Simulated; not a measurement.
# SiF6N2, a composed functional: a self-consistent calculation at fixed positions

Program: an electronic-structure code (development build), plane waves with its own PAW datasets. The cell is strained, with displaced atoms. It was generated, and needn't be a real material.

## Input

Lengths are in Å, energies in eV and positions fractional. Keys for the starting density, mixing and convergence are left out.

```yaml
crystal:
  lattice:
    - [5.883328, -0.021087, 0.010076]
    - [-2.959926, 4.981797, -0.010024]
    - [0.008344, -0.004768, 4.723542]
  atoms:
    - { symbol: Si, position: [0.005272, 0.998161, 0.00717] }
    - { symbol: F, position: [0.152405, 0.885026, 0.220288] }
    - { symbol: F, position: [0.149497, 0.271702, 0.197851] }
    - { symbol: F, position: [0.718671, 0.85346, 0.204501] }
    - { symbol: F, position: [0.853728, 0.123929, 0.803631] }
    - { symbol: F, position: [0.282086, 0.14701, 0.793701] }
    - { symbol: F, position: [0.857885, 0.709951, 0.790563] }
    - { symbol: "N", position: [0.333281, 0.66826, 0.245208] }
    - { symbol: "N", position: [0.672987, 0.326655, 0.734122] }
kpoints:
  mp_grid: { grid: [4, 4, 4], shift: [0.0, 0.0, 0.5] }
magnetization:
  spin_polarized: false
scf:
  occupations: { method: cold, width: 0.156 }
  lower_state_search: "off"
hamiltonian:
  pseudopotentials: { kind: paw }
  xc: { exchange: r2scan, correlation: pbesol }
basis:
  ecutwfc: 500
```

## Result

- Free energy: -6267.3041 eV per cell, -696.3671 eV per atom (its zero depends on the PAW datasets)
- Energy extrapolated to zero smearing: -6267.3041 eV per cell
- Valence electrons: 56
- k-points at the start of the run: 32
- Spin: not polarised

Electrons near each atom are the smooth valence density's integral over a sphere (radii in Å: Si 1.40, F 0.96, N 1.02). The spheres may overlap, only waves up to 11 Å⁻¹ are summed, and the values aren't ionic charges.

| Atom | Electrons |
|---|---|
| Si 1 | 7.62 |
| F 2 | 6.78 |
| F 3 | 6.81 |
| F 4 | 6.75 |
| F 5 | 6.77 |
| F 6 | 6.76 |
| F 7 | 6.74 |
| N 8 | 3.91 |
| N 9 | 3.93 |

Long-wave Fourier components of the smooth valence density, as its integral over the cell times exp(-iG·r), in electrons:

| h k l | d, Å | Re | Im |
|---|---|---|---|
| 1 -1 0 | 5.079 | 13.2 | -0.65 |
| 1 0 0 | 5.047 | 11.1 | -0.32 |
| 0 1 0 | 4.971 | 12.9 | -0.51 |
| 0 0 1 | 4.723 | 12.1 | -0.16 |
| 1 -1 1 | 3.466 | 16.2 | 0.39 |
| 1 0 1 | 3.452 | -8.20 | 0.25 |
| 1 -1 -1 | 3.452 | -5.80 | 2.21 |
| 1 0 -1 | 3.445 | 16.9 | -0.42 |
| 0 1 -1 | 3.428 | -6.59 | 0.31 |
| 0 1 1 | 3.421 | 16.0 | -1.64 |
| 2 -1 0 | 2.942 | -1.16 | -1.39 |
| 1 -2 0 | 2.897 | 0.15 | 0.65 |
| 1 1 0 | 2.879 | -1.92 | -0.84 |
| 2 -2 0 | 2.540 | -14.0 | 0.18 |

This state isn't known to be the ground state.
